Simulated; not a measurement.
# F5CaPb, RPBE: a self-consistent calculation at fixed positions

Program: an electronic-structure code (development build), plane waves with its own PAW datasets. The cell is a crystal's, with a point defect. It was generated, and needn't be a real material.

## Input

Lengths are in Å, energies in eV and positions fractional. Keys for the starting density, mixing and convergence are left out.

```yaml
crystal:
  lattice:
    - [0.018258, 4.196994, 4.13826]
    - [4.307799, -0.078639, 4.235157]
    - [4.161456, 4.147548, 0.067704]
  atoms:
    - { symbol: F, position: [0.741662, 0.245359, 0.25325] }
    - { symbol: F, position: [0.240612, 0.750874, 0.257362] }
    - { symbol: F, position: [0.24, 0.757127, 0.75226] }
    - { symbol: F, position: [0.759128, 0.25421, 0.751807] }
    - { symbol: F, position: [0.752108, 0.745212, 0.243381] }
    - { symbol: Ca, position: [0.503015, 0.498874, 0.504363] }
    - { symbol: Pb, position: [0.007191, 0.002362, 0.995469] }
kpoints:
  mp_grid: { grid: [4, 4, 4], shift: [0.0, 0.0, 0.5] }
magnetization:
  spin_polarized: false
scf:
  occupations: { method: fermi_dirac, width: 0.0242 }
  lower_state_search: "off"
hamiltonian:
  pseudopotentials: { kind: paw }
  xc: rpbe
basis:
  ecutwfc: 420
```

## Result

- Free energy: -17799.0839 eV per cell, -2542.7263 eV per atom (its zero depends on the PAW datasets)
- Energy extrapolated to zero smearing: -17799.0781 eV per cell
- Valence electrons: 59
- k-points at the start of the run: 32
- Spin: not polarised

Electrons near each atom are the smooth valence density's integral over a sphere (radii in Å: F 0.96, Ca 1.40, Pb 1.40). The spheres may overlap, only waves up to 11 Å⁻¹ are summed, and the values aren't ionic charges.

| Atom | Electrons |
|---|---|
| F 1 | 6.73 |
| F 2 | 6.73 |
| F 3 | 6.74 |
| F 4 | 6.74 |
| F 5 | 6.75 |
| Ca 6 | 8.85 |
| Pb 7 | 12.18 |

Long-wave Fourier components of the smooth valence density, as its integral over the cell times exp(-iG·r), in electrons:

| h k l | d, Å | Re | Im |
|---|---|---|---|
| 0 1 0 | 4.969 | 3.05 | 6.38 |
| 1 1 1 | 4.848 | 3.53 | 6.47 |
| 1 0 0 | 4.817 | 3.75 | 6.23 |
| 0 0 1 | 4.744 | 2.82 | -6.03 |
| 0 1 1 | 4.222 | 22.8 | 0.20 |
| 1 0 1 | 4.210 | 22.8 | 0.56 |
| 1 1 0 | 4.150 | 35.3 | -0.47 |
| 1 -1 0 | 3.027 | -3.44 | -1.54 |
| 1 2 1 | 3.019 | 7.61 | -2.07 |
| 0 1 -1 | 2.965 | 7.46 | -0.19 |
| 2 1 1 | 2.947 | 7.42 | 0.20 |
| 1 1 2 | 2.937 | -3.52 | 0.77 |
| 1 0 -1 | 2.903 | 7.29 | -0.78 |
| 0 2 1 | 2.592 | 0.17 | 5.05 |

This state isn't known to be the ground state.
